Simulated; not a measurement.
# K2F6RhNa, PBE: a self-consistent calculation at fixed positions

Program: an electronic-structure code (development build), plane waves with its own PAW datasets. The cell is strained, with displaced atoms. It was generated, and needn't be a real material.

## Input

Lengths are in Å, energies in eV and positions fractional. Keys for the starting density, mixing and convergence are left out.

```yaml
crystal:
  lattice:
    - [-0.014015, 4.195053, 4.194907]
    - [4.209907, -0.008852, 4.189744]
    - [4.209869, 4.189851, -0.008813]
  atoms:
    - { symbol: K, position: [0.259495, 0.238943, 0.233904] }
    - { symbol: K, position: [0.758876, 0.749398, 0.756164] }
    - { symbol: F, position: [0.757303, 0.239876, 0.224551] }
    - { symbol: F, position: [0.19931, 0.766302, 0.252542] }
    - { symbol: F, position: [0.242675, 0.756932, 0.767104] }
    - { symbol: F, position: [0.774181, 0.236113, 0.761707] }
    - { symbol: F, position: [0.253596, 0.250033, 0.743062] }
    - { symbol: F, position: [0.789697, 0.763405, 0.217253] }
    - { symbol: Rh, position: [0.004409, 0.018402, 0.999279] }
    - { symbol: Na, position: [0.498037, 0.504283, 0.457423] }
kpoints:
  mp_grid: { grid: [4, 4, 4], shift: [0.0, 0.5, 0.5] }
magnetization:
  spin_polarized: false
scf:
  occupations: { method: fermi_dirac, width: 0.0214 }
  lower_state_search: "off"
hamiltonian:
  pseudopotentials: { kind: paw }
  xc: pbe
basis:
  ecutwfc: 420
```

## Result

- Free energy: -15821.6578 eV per cell, -1582.1658 eV per atom (its zero depends on the PAW datasets)
- Energy extrapolated to zero smearing: -15821.6578 eV per cell
- Valence electrons: 86
- k-points at the start of the run: 32
- Spin: not polarised

Electrons near each atom are the smooth valence density's integral over a sphere (radii in Å: K 1.40, F 0.96, Rh 1.40, Na 1.40). The spheres may overlap, only waves up to 11 Å⁻¹ are summed, and the values aren't ionic charges.

| Atom | Electrons |
|---|---|
| K 1 | 7.81 |
| K 2 | 7.81 |
| F 3 | 6.76 |
| F 4 | 6.76 |
| F 5 | 6.68 |
| F 6 | 6.71 |
| F 7 | 6.71 |
| F 8 | 6.71 |
| Rh 9 | 16.84 |
| Na 10 | 8.58 |

Long-wave Fourier components of the smooth valence density, as its integral over the cell times exp(-iG·r), in electrons:

| h k l | d, Å | Re | Im |
|---|---|---|---|
| 1 0 0 | 4.863 | 11.1 | -0.46 |
| 0 1 0 | 4.855 | 8.85 | -1.38 |
| 0 0 1 | 4.855 | 10.4 | -1.70 |
| 1 1 1 | 4.842 | 9.72 | -3.70 |
| 0 1 1 | 4.217 | 20.1 | -0.61 |
| 1 0 1 | 4.197 | 20.3 | 1.81 |
| 1 1 0 | 4.197 | 20.2 | 1.57 |
| 1 -1 0 | 2.980 | 16.7 | -1.62 |
| 1 0 -1 | 2.980 | 16.3 | 1.52 |
| 1 1 2 | 2.970 | 15.6 | 2.59 |
| 1 2 1 | 2.970 | 15.8 | 0.11 |
| 0 1 -1 | 2.969 | 16.0 | -1.92 |
| 2 1 1 | 2.966 | 16.9 | 0.81 |
| 1 -1 -1 | 2.545 | 6.02 | 2.18 |

This state isn't known to be the ground state.
